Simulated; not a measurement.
# La2NiO4, a composed functional: a self-consistent calculation at fixed positions

Program: an electronic-structure code (development build), plane waves with its own PAW datasets. The cell matches entry 2002192 of the Crystallography Open Database, at 0.990 times its volume per atom.

## Input

Lengths are in Å, energies in eV and positions fractional. Keys for the starting density, mixing and convergence are left out.

```yaml
crystal:
  lattice:
    - [-1.9280127, 1.9280127, 6.30179596]
    - [1.9280127, -1.9280127, 6.30179596]
    - [1.9280127, 1.9280127, -6.30179596]
  atoms:
    - { symbol: La, position: [0.3614, 0.3614, 0.0] }
    - { symbol: La, position: [0.6386, 0.6386, 0.0] }
    - { symbol: Ni, position: [0.0, 0.0, 0.0] }
    - { symbol: O, position: [0.5, 0.0, 0.5] }
    - { symbol: O, position: [0.0, 0.5, 0.5] }
    - { symbol: O, position: [0.177, 0.177, 0.0] }
    - { symbol: O, position: [0.823, 0.823, 0.0] }
kpoints:
  mp_grid: { grid: [5, 5, 7], shift: [0.0, 0.0, 0.0] }
magnetization:
  spin_polarized: false
scf:
  occupations: { method: fermi_dirac, width: 0.0825 }
  lower_state_search: "off"
hamiltonian:
  pseudopotentials: { kind: paw }
  xc: { exchange: { slater: 0.53, pbe: 0.47 }, correlation: pbe }
basis:
  ecutwfc: 420
```

## Result

- Free energy: -20271.0973 eV per cell, -2895.8710 eV per atom (its zero depends on the PAW datasets)
- Energy extrapolated to zero smearing: -20271.0679 eV per cell
- Valence electrons: 64
- k-points at the start of the run: 54
- Spin: not polarised

Electrons near each atom are the smooth valence density's integral over a sphere (radii in Å: La 1.40, Ni 1.38, O 0.95). The spheres may overlap, only waves up to 11 Å⁻¹ are summed, and the values aren't ionic charges.

| Atom | Electrons |
|---|---|
| La 1 | 8.23 |
| La 2 | 8.23 |
| Ni 3 | 18.36 |
| O 4 | 5.68 |
| O 5 | 5.68 |
| O 6 | 5.58 |
| O 7 | 5.58 |

Long-wave Fourier components of the smooth valence density, as its integral over the cell times exp(-iG·r), in electrons:

| h k l | d, Å | Re | Im |
|---|---|---|---|
| 1 1 -1 | 6.302 | 18.3 | 0.00 |
| 0 1 -1 | 3.687 | 12.1 | 0.00 |
| 0 1 0 | 3.687 | 12.1 | 0.00 |
| 1 0 0 | 3.687 | 12.1 | 0.00 |
| 1 0 -1 | 3.687 | 12.1 | 0.00 |
| 2 2 -2 | 3.151 | 12.5 | 0.00 |
| 1 2 -2 | 2.841 | 11.0 | 0.00 |
| 1 2 -1 | 2.841 | 11.0 | 0.00 |
| 2 1 -2 | 2.841 | 11.0 | 0.00 |
| 2 1 -1 | 2.841 | 11.0 | 0.00 |
| 0 0 1 | 2.727 | 19.8 | 0.00 |
| 1 -1 0 | 2.727 | 19.8 | 0.00 |
| 0 2 -1 | 2.502 | -1.24 | 0.00 |
| 1 1 0 | 2.502 | -1.24 | 0.00 |

This state isn't known to be the ground state.
